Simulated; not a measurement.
# Ni2B2, PBE: a self-consistent calculation at fixed positions

Program: an electronic-structure code (development build), plane waves with its own PAW datasets. The cell is a known structure type with other elements put in, at an estimated volume, with no exact symmetry. It was generated, and needn't be a real material.

## Input

Lengths are in Å, energies in eV and positions fractional. Keys for the starting density, mixing and convergence are left out.

```yaml
crystal:
  lattice:
    - [2.924256, -0.029765, 0.014057]
    - [1.499759, -3.776737, 0.010474]
    - [-0.014254, 0.002764, -3.004175]
  atoms:
    - { symbol: Ni, position: [0.128906, 0.763332, 0.723262], spin: 1.65, spin_axis: [0.0, 0.0, 1.0] }
    - { symbol: Ni, position: [0.838509, 0.29023, 0.288883], spin: 1.65, spin_axis: [0.86603, 0.0, -0.5] }
    - { symbol: B, position: [0.434194, 0.101584, 0.736028] }
    - { symbol: B, position: [0.495134, 0.898503, 0.229682] }
kpoints:
  mp_grid: { grid: [7, 5, 6], shift: [0.5, 0.5, 0.5] }
magnetization:
  noncollinear: true
  spin_orbit: false
scf:
  occupations: { method: methfessel_paxton, width: 0.039 }
hamiltonian:
  pseudopotentials: { kind: paw }
  xc: pbe
basis:
  ecutwfc: 420
```

## Result

The moments were held by a constraint that the input above leaves out: spin_locking {"lock_directions": true}.

- Free energy: -11991.4975 eV per cell, -2997.8744 eV per atom (its zero depends on the PAW datasets)
- Energy extrapolated to zero smearing: -11991.4974 eV per cell
- Valence electrons: 42
- k-points at the start of the run: 105
- Spin: spinor wavefunctions, with every site's spin moment under 0.01 μB

Electrons near each atom are the smooth valence density's integral over a sphere (radii in Å: Ni 1.38, B 1.15). The spheres may overlap, only waves up to 11 Å⁻¹ are summed, and the values aren't ionic charges.

| Atom | Electrons |
|---|---|
| Ni 1 | 18.55 |
| Ni 2 | 18.29 |
| B 3 | 3.58 |
| B 4 | 3.52 |

Long-wave Fourier components of the smooth valence density, as the integral over the cell of the density times exp(-iG·r), in electrons:

| h k l | d, Å | Re | Im |
|---|---|---|---|
| 0 1 0 | 3.761 | 0.51 | 0.41 |
| 0 0 1 | 3.004 | -5.55 | 0.22 |
| 1 1 0 | 2.744 | 17.0 | -1.79 |
| 1 0 0 | 2.707 | 13.4 | 1.08 |
| 0 1 -1 | 2.349 | 22.3 | -2.95 |
| 0 1 1 | 2.345 | -21.1 | 4.79 |
| 1 1 -1 | 2.036 | 11.2 | -0.25 |
| 1 0 -1 | 2.019 | -18.9 | -2.67 |
| 1 1 1 | 2.016 | -17.4 | 1.64 |
| 1 0 1 | 2.003 | 13.6 | 0.91 |
| 1 2 0 | 1.923 | -14.9 | 3.33 |
| 1 -1 0 | 1.885 | -16.7 | -4.58 |
| 0 2 0 | 1.881 | -18.1 | 6.46 |
| 1 2 -1 | 1.625 | 13.9 | -2.68 |
